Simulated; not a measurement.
# Cs2Cl2, r2SCAN: a self-consistent calculation at fixed positions

Program: an electronic-structure code (development build), plane waves with its own PAW datasets. The cell is strained, with displaced atoms. It was generated, and needn't be a real material.

## Input

Lengths are in Å, energies in eV and positions fractional. Keys for the starting density, mixing and convergence are left out.

```yaml
crystal:
  lattice:
    - [4.138732, 0.101847, -4.20908]
    - [0.067129, 4.205882, -0.034718]
    - [4.065986, 0.032411, 4.136334]
  atoms:
    - { symbol: Cs, position: [0.012724, 0.978384, 0.983275] }
    - { symbol: Cs, position: [0.424767, 0.008092, 0.50087] }
    - { symbol: Cl, position: [0.006995, 0.526886, 0.508207] }
    - { symbol: Cl, position: [0.488026, 0.482128, 0.052636] }
kpoints:
  mp_grid: { grid: [3, 4, 3], shift: [0.5, 0.0, 0.5] }
magnetization:
  spin_polarized: false
scf:
  occupations: { method: fermi_dirac }
  lower_state_search: "off"
hamiltonian:
  pseudopotentials: { kind: paw }
  xc: r2scan
basis:
  ecutwfc: 500
```

## Result

- Free energy: -13547.5907 eV per cell, -3386.8977 eV per atom (its zero depends on the PAW datasets)
- Energy extrapolated to zero smearing: -13547.5907 eV per cell
- Valence electrons: 32
- k-points at the start of the run: 19
- Spin: not polarised

Electrons near each atom are the smooth valence density's integral over a sphere (radii in Å: Cs 1.40, Cl 1.28). The spheres may overlap, only waves up to 11 Å⁻¹ are summed, and the values aren't ionic charges.

| Atom | Electrons |
|---|---|
| Cs 1 | 6.69 |
| Cs 2 | 6.70 |
| Cl 3 | 6.24 |
| Cl 4 | 6.22 |

Long-wave Fourier components of the smooth valence density, as its integral over the cell times exp(-iG·r), in electrons:

| h k l | d, Å | Re | Im |
|---|---|---|---|
| 1 0 0 | 5.899 | 0.68 | -4.20 |
| 0 0 1 | 5.799 | -0.36 | -0.95 |
| 0 1 0 | 4.204 | -0.33 | 0.70 |
| 1 0 -1 | 4.172 | -0.64 | -0.70 |
| 1 0 1 | 4.100 | -0.77 | 4.03 |
| 1 1 0 | 3.481 | 0.35 | 0.34 |
| 0 1 1 | 3.422 | -0.11 | 1.10 |
| 0 1 -1 | 3.385 | 0.38 | -2.01 |
| 1 -1 0 | 3.369 | 0.43 | -3.30 |
| 1 1 -1 | 2.985 | 12.2 | 2.26 |
| 1 1 1 | 2.983 | 12.5 | 0.23 |
| 2 0 0 | 2.950 | 11.4 | 2.08 |
| 1 -1 -1 | 2.938 | 11.9 | 2.15 |
| 0 0 2 | 2.900 | 11.5 | -1.89 |

This state isn't known to be the ground state.
